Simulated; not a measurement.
# V4O4H4F4, RPBE: a self-consistent calculation at fixed positions

Program: an electronic-structure code (development build), plane waves with its own PAW datasets. The cell is a known structure type with other elements put in, at an estimated volume. It was generated, and needn't be a real material.

## Input

Lengths are in Å, energies in eV and positions fractional. Keys for the starting density, mixing and convergence are left out.

```yaml
crystal:
  lattice:
    - [10.14991279, 0.0, 0.0]
    - [0.0, 3.08873739, 0.0]
    - [0.0, 0.0, 4.68049082]
  atoms:
    - { symbol: V, position: [0.13816, 0.75, 0.5313] }
    - { symbol: V, position: [0.36184, 0.25, 0.0313] }
    - { symbol: V, position: [0.63816, 0.75, 0.9687] }
    - { symbol: V, position: [0.86184, 0.25, 0.4687] }
    - { symbol: O, position: [0.449, 0.75, 0.787] }
    - { symbol: O, position: [0.051, 0.25, 0.287] }
    - { symbol: O, position: [0.949, 0.75, 0.713] }
    - { symbol: O, position: [0.551, 0.25, 0.213] }
    - { symbol: H, position: [0.9394, 0.75, 0.9029] }
    - { symbol: H, position: [0.5606, 0.25, 0.4029] }
    - { symbol: H, position: [0.4394, 0.75, 0.5971] }
    - { symbol: H, position: [0.0606, 0.25, 0.0971] }
    - { symbol: F, position: [0.204, 0.25, 0.774] }
    - { symbol: F, position: [0.296, 0.75, 0.274] }
    - { symbol: F, position: [0.704, 0.25, 0.726] }
    - { symbol: F, position: [0.796, 0.75, 0.226] }
kpoints:
  mp_grid: { grid: [2, 6, 4], shift: [0.0, 0.5, 0.0] }
magnetization:
  spin_polarized: false
scf:
  occupations: { method: fermi_dirac }
  lower_state_search: "off"
hamiltonian:
  pseudopotentials: { kind: paw }
  xc: rpbe
total_charge: 2
basis:
  ecutwfc: 420
```

## Result

- Free energy: -17270.6645 eV per cell, -1079.4165 eV per atom (its zero depends on the PAW datasets)
- Energy extrapolated to zero smearing: -17270.2889 eV per cell
- Valence electrons: 106
- k-points at the start of the run: 18
- Spin: not polarised

Electrons near each atom are the smooth valence density's integral over a sphere (radii in Å: V 1.40, O 0.95, H 0.66, F 0.96). The spheres may overlap, only waves up to 11 Å⁻¹ are summed, and the values aren't ionic charges.

| Atom | Electrons |
|---|---|
| V 1 | 12.27 |
| V 2 | 12.27 |
| V 3 | 12.27 |
| V 4 | 12.27 |
| O 5 | 5.93 |
| O 6 | 5.93 |
| O 7 | 5.93 |
| O 8 | 5.93 |
| H 9 | 1.26 |
| H 10 | 1.26 |
| H 11 | 1.26 |
| H 12 | 1.26 |
| F 13 | 6.75 |
| F 14 | 6.75 |
| F 15 | 6.75 |
| F 16 | 6.75 |

Long-wave Fourier components of the smooth valence density, as its integral over the cell times exp(-iG·r), in electrons:

| h k l | d, Å | Re | Im |
|---|---|---|---|
| 2 0 0 | 5.075 | -8.72 | 0.00 |
| 1 0 1 | 4.250 | -26.9 | 0.00 |
| 1 0 -1 | 4.250 | -26.9 | 0.00 |
| 2 0 1 | 3.441 | 7.09 | 0.00 |
| 2 0 -1 | 3.441 | -7.09 | 0.00 |
| 3 0 1 | 2.742 | 22.2 | 0.00 |
| 3 0 -1 | 2.742 | 22.2 | 0.00 |
| 2 1 0 | 2.639 | 7.66 | 0.00 |
| 2 -1 0 | 2.639 | -7.66 | 0.00 |
| 0 1 1 | 2.578 | -2.81 | 0.00 |
| 0 1 -1 | 2.578 | 2.81 | 0.00 |
| 4 0 0 | 2.538 | -15.2 | 0.00 |
| 1 1 1 | 2.499 | -23.7 | 0.00 |
| 1 1 -1 | 2.499 | -23.7 | 0.00 |

This state isn't known to be the ground state.
